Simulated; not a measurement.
# Hf4O8, PBE: a self-consistent calculation at fixed positions

Program: an electronic-structure code (development build), plane waves with its own PAW datasets. The cell is strained, with displaced atoms. It was generated, and needn't be a real material.

## Input

Lengths are in Å, energies in eV and positions fractional. Keys for the starting density, mixing and convergence are left out.

```yaml
crystal:
  lattice:
    - [5.058135, 0.024769, 0.128435]
    - [0.024938, 5.262534, -0.011721]
    - [-0.684419, -0.015924, 5.156322]
  atoms:
    - { symbol: Hf, position: [0.275362, 0.053809, 0.204955] }
    - { symbol: Hf, position: [0.72343, 0.53435, 0.267373] }
    - { symbol: Hf, position: [0.687067, 0.957756, 0.786376] }
    - { symbol: Hf, position: [0.306809, 0.425755, 0.703175] }
    - { symbol: O, position: [0.064673, 0.312526, 0.347515] }
    - { symbol: O, position: [0.944848, 0.829849, 0.145614] }
    - { symbol: O, position: [0.928969, 0.676416, 0.656094] }
    - { symbol: O, position: [0.085376, 0.185174, 0.841554] }
    - { symbol: O, position: [0.453817, 0.749263, 0.478834] }
    - { symbol: O, position: [0.540122, 0.240205, 0.98873] }
    - { symbol: O, position: [0.550855, 0.246672, 0.497697] }
    - { symbol: O, position: [0.455796, 0.741986, 0.998858] }
kpoints:
  mp_grid: { grid: [4, 4, 4], shift: [0.0, 0.5, 0.0] }
magnetization:
  spin_polarized: false
scf:
  occupations: { method: methfessel_paxton, width: 0.0216 }
  lower_state_search: "off"
hamiltonian:
  pseudopotentials: { kind: paw }
  xc: pbe
basis:
  ecutwfc: 420
```

## Result

- Free energy: -67444.2805 eV per cell, -5620.3567 eV per atom (its zero depends on the PAW datasets)
- Energy extrapolated to zero smearing: -67444.2805 eV per cell
- Valence electrons: 152
- k-points at the start of the run: 32
- Spin: not polarised

Electrons near each atom are the smooth valence density's integral over a sphere (radii in Å: Hf 1.40, O 0.95). The spheres may overlap, only waves up to 11 Å⁻¹ are summed, and the values aren't ionic charges.

| Atom | Electrons |
|---|---|
| Hf 1 | 24.56 |
| Hf 2 | 24.23 |
| Hf 3 | 24.39 |
| Hf 4 | 24.69 |
| O 5 | 5.86 |
| O 6 | 5.78 |
| O 7 | 5.70 |
| O 8 | 5.83 |
| O 9 | 5.79 |
| O 10 | 5.93 |
| O 11 | 5.89 |
| O 12 | 5.83 |

Long-wave Fourier components of the smooth valence density, as its integral over the cell times exp(-iG·r), in electrons:

| h k l | d, Å | Re | Im |
|---|---|---|---|
| 0 1 0 | 5.262 | 1.28 | -6.99 |
| 0 0 1 | 5.172 | 2.47 | -0.50 |
| 1 0 0 | 5.031 | -24.1 | -1.11 |
| 1 0 -1 | 3.815 | -0.73 | 8.70 |
| 0 1 -1 | 3.698 | 19.4 | -0.50 |
| 0 1 1 | 3.680 | 23.5 | 4.14 |
| 1 1 0 | 3.653 | -26.2 | -2.04 |
| 1 -1 0 | 3.620 | 24.4 | -4.79 |
| 1 0 1 | 3.429 | 0.07 | -6.03 |
| 1 1 -1 | 3.104 | 60.9 | 1.33 |
| 1 -1 -1 | 3.073 | 57.9 | -3.94 |
| 1 1 1 | 2.877 | -58.9 | -8.26 |
| 1 -1 1 | 2.869 | -54.7 | -1.92 |
| 0 2 0 | 2.631 | 22.6 | 3.18 |

This state isn't known to be the ground state.
